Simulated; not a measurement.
# Sr2Cr2N8, r2SCAN +U: a self-consistent calculation at fixed positions

Program: an electronic-structure code (development build), plane waves with its own PAW datasets. The cell is a known structure type with other elements put in, at an estimated volume. It was generated, and needn't be a real material.

## Input

Lengths are in Å, energies in eV and positions fractional. Keys for the starting density, mixing and convergence are left out.

```yaml
crystal:
  lattice:
    - [0.0, 5.04908299, 0.0]
    - [5.04908299, 0.0, 0.0]
    - [2.524542, 2.524542, -6.0162315]
  atoms:
    - { symbol: Sr, position: [0.875, 0.625, 0.75] }
    - { symbol: Sr, position: [0.125, 0.375, 0.25] }
    - { symbol: Cr, position: [0.375, 0.125, 0.75] }
    - { symbol: Cr, position: [0.625, 0.875, 0.25] }
    - { symbol: "N", position: [0.1577, 0.2824, 0.9098] }
    - { symbol: "N", position: [0.7824, 0.9325, 0.4098] }
    - { symbol: "N", position: [0.4325, 0.8078, 0.9098] }
    - { symbol: "N", position: [0.3078, 0.6577, 0.4098] }
    - { symbol: "N", position: [0.8423, 0.7176, 0.0902] }
    - { symbol: "N", position: [0.2176, 0.0675, 0.5902] }
    - { symbol: "N", position: [0.5675, 0.1922, 0.0902] }
    - { symbol: "N", position: [0.6922, 0.3423, 0.5902] }
kpoints:
  mp_grid: { grid: [4, 4, 3], shift: [0.5, 0.5, 0.0] }
magnetization:
  spin_polarized: false
scf:
  occupations: { method: fermi_dirac, width: 0.0131 }
  lower_state_search: "off"
hamiltonian:
  pseudopotentials: { kind: paw }
  xc: r2scan
  hubbard:
    projectors: all-electron-ortho-atomic
    sites: [{ species: Cr, l: d, u_eff: 6.21 }]
basis:
  ecutwfc: 500
```

## Result

- Free energy: -16930.8370 eV per cell, -1410.9031 eV per atom (its zero depends on the PAW datasets)
- Energy extrapolated to zero smearing: -16930.8346 eV per cell
- Valence electrons: 88
- k-points at the start of the run: 24
- Spin: not polarised

Electrons near each atom are the smooth valence density's integral over a sphere (radii in Å: Sr 1.40, Cr 1.40, N 1.02). The spheres may overlap, only waves up to 11 Å⁻¹ are summed, and the values aren't ionic charges.

| Atom | Electrons |
|---|---|
| Sr 1 | 8.26 |
| Sr 2 | 8.26 |
| Cr 3 | 16.22 |
| Cr 4 | 16.22 |
| N 5 | 4.76 |
| N 6 | 4.76 |
| N 7 | 4.76 |
| N 8 | 4.76 |
| N 9 | 4.76 |
| N 10 | 4.76 |
| N 11 | 4.76 |
| N 12 | 4.76 |

Eigenvalues of the Hubbard occupation matrices (for one spin):

- Cr 3 3d: 0.41 0.43 0.49 0.49 0.50
- Cr 4 3d: 0.41 0.43 0.49 0.49 0.50

Long-wave Fourier components of the smooth valence density, as its integral over the cell times exp(-iG·r), in electrons:

| h k l | d, Å | Re | Im |
|---|---|---|---|
| 0 1 0 | 4.656 | 10.8 | 0.00 |
| 0 1 1 | 4.656 | 10.8 | 0.00 |
| 1 0 0 | 4.656 | -10.8 | 0.00 |
| 1 0 1 | 4.656 | 10.8 | 0.00 |
| 0 1 2 | 3.140 | -12.6 | 0.00 |
| 0 1 -1 | 3.140 | -12.6 | 0.00 |
| 1 0 2 | 3.140 | 12.6 | 0.00 |
| 1 0 -1 | 3.140 | -12.6 | 0.00 |
| 1 1 0 | 3.070 | -29.2 | 0.00 |
| 1 1 2 | 3.070 | 29.2 | 0.00 |
| 1 -1 1 | 3.070 | 29.2 | 0.00 |
| 1 -1 -1 | 3.070 | -29.2 | 0.00 |
| 0 0 2 | 3.008 | -16.5 | 0.00 |
| 0 2 1 | 2.525 | 10.8 | 0.00 |

This state isn't known to be the ground state.
